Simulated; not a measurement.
# W3Pb6, PBE: a self-consistent calculation at fixed positions

Program: an electronic-structure code (development build), plane waves with its own PAW datasets. The cell is a known structure type with other elements put in, then strained and with its atoms displaced. It was generated, and needn't be a real material.

## Input

Lengths are in Å, energies in eV and positions fractional. Keys for the starting density, mixing and convergence are left out.

```yaml
crystal:
  lattice:
    - [5.874069, -0.177468, 0.131262]
    - [-3.090727, 5.049212, -0.111533]
    - [0.182842, -0.073832, 8.099816]
  atoms:
    - { symbol: W, position: [0.522726, 0.50362, 0.142174] }
    - { symbol: W, position: [0.977697, 0.506401, 0.840612] }
    - { symbol: W, position: [0.506463, 0.011622, 0.521958] }
    - { symbol: Pb, position: [0.870609, 0.171854, 0.137779] }
    - { symbol: Pb, position: [0.71221, 0.925464, 0.807081] }
    - { symbol: Pb, position: [0.829152, 0.643416, 0.548601] }
    - { symbol: Pb, position: [0.242621, 0.847777, 0.168834] }
    - { symbol: Pb, position: [0.281486, 0.131474, 0.789541] }
    - { symbol: Pb, position: [0.163972, 0.265591, 0.50709] }
kpoints:
  mp_grid: { grid: [4, 4, 3], shift: [0.0, 0.5, 0.0] }
magnetization:
  spin_polarized: false
scf:
  occupations: { method: fermi_dirac }
  lower_state_search: "off"
hamiltonian:
  pseudopotentials: { kind: paw }
  xc: pbe
basis:
  ecutwfc: 420
```

## Result

- Free energy: -102579.2532 eV per cell, -11397.6948 eV per atom (its zero depends on the PAW datasets)
- Energy extrapolated to zero smearing: -102579.0923 eV per cell
- Valence electrons: 126
- k-points at the start of the run: 24
- Spin: not polarised

Electrons near each atom are the smooth valence density's integral over a sphere (radii in Å: W 1.40, Pb 1.40). The spheres may overlap, only waves up to 11 Å⁻¹ are summed, and the values aren't ionic charges.

| Atom | Electrons |
|---|---|
| W 1 | 11.85 |
| W 2 | 12.04 |
| W 3 | 12.09 |
| Pb 4 | 12.05 |
| Pb 5 | 12.21 |
| Pb 6 | 12.11 |
| Pb 7 | 11.99 |
| Pb 8 | 12.23 |
| Pb 9 | 12.10 |

Long-wave Fourier components of the smooth valence density, as its integral over the cell times exp(-iG·r), in electrons:

| h k l | d, Å | Re | Im |
|---|---|---|---|
| 0 0 1 | 8.093 | -0.54 | 10.3 |
| 1 -1 0 | 5.184 | -0.99 | -1.76 |
| 0 1 0 | 4.953 | 9.68 | -6.15 |
| 1 0 0 | 4.916 | 3.18 | 0.68 |
| 1 -1 1 | 4.463 | -0.86 | 7.43 |
| 1 -1 -1 | 4.274 | -8.30 | 4.67 |
| 1 0 1 | 4.256 | -2.48 | 8.68 |
| 0 1 -1 | 4.256 | -5.20 | -3.51 |
| 0 1 1 | 4.194 | -2.51 | 6.58 |
| 1 0 -1 | 4.149 | 7.72 | -4.08 |
| 0 0 2 | 4.046 | -1.61 | -16.4 |
| 1 -1 2 | 3.266 | -0.99 | -3.05 |
| 1 0 2 | 3.169 | 0.94 | 9.19 |
| 0 1 -2 | 3.159 | -7.20 | -4.17 |

This state isn't known to be the ground state.
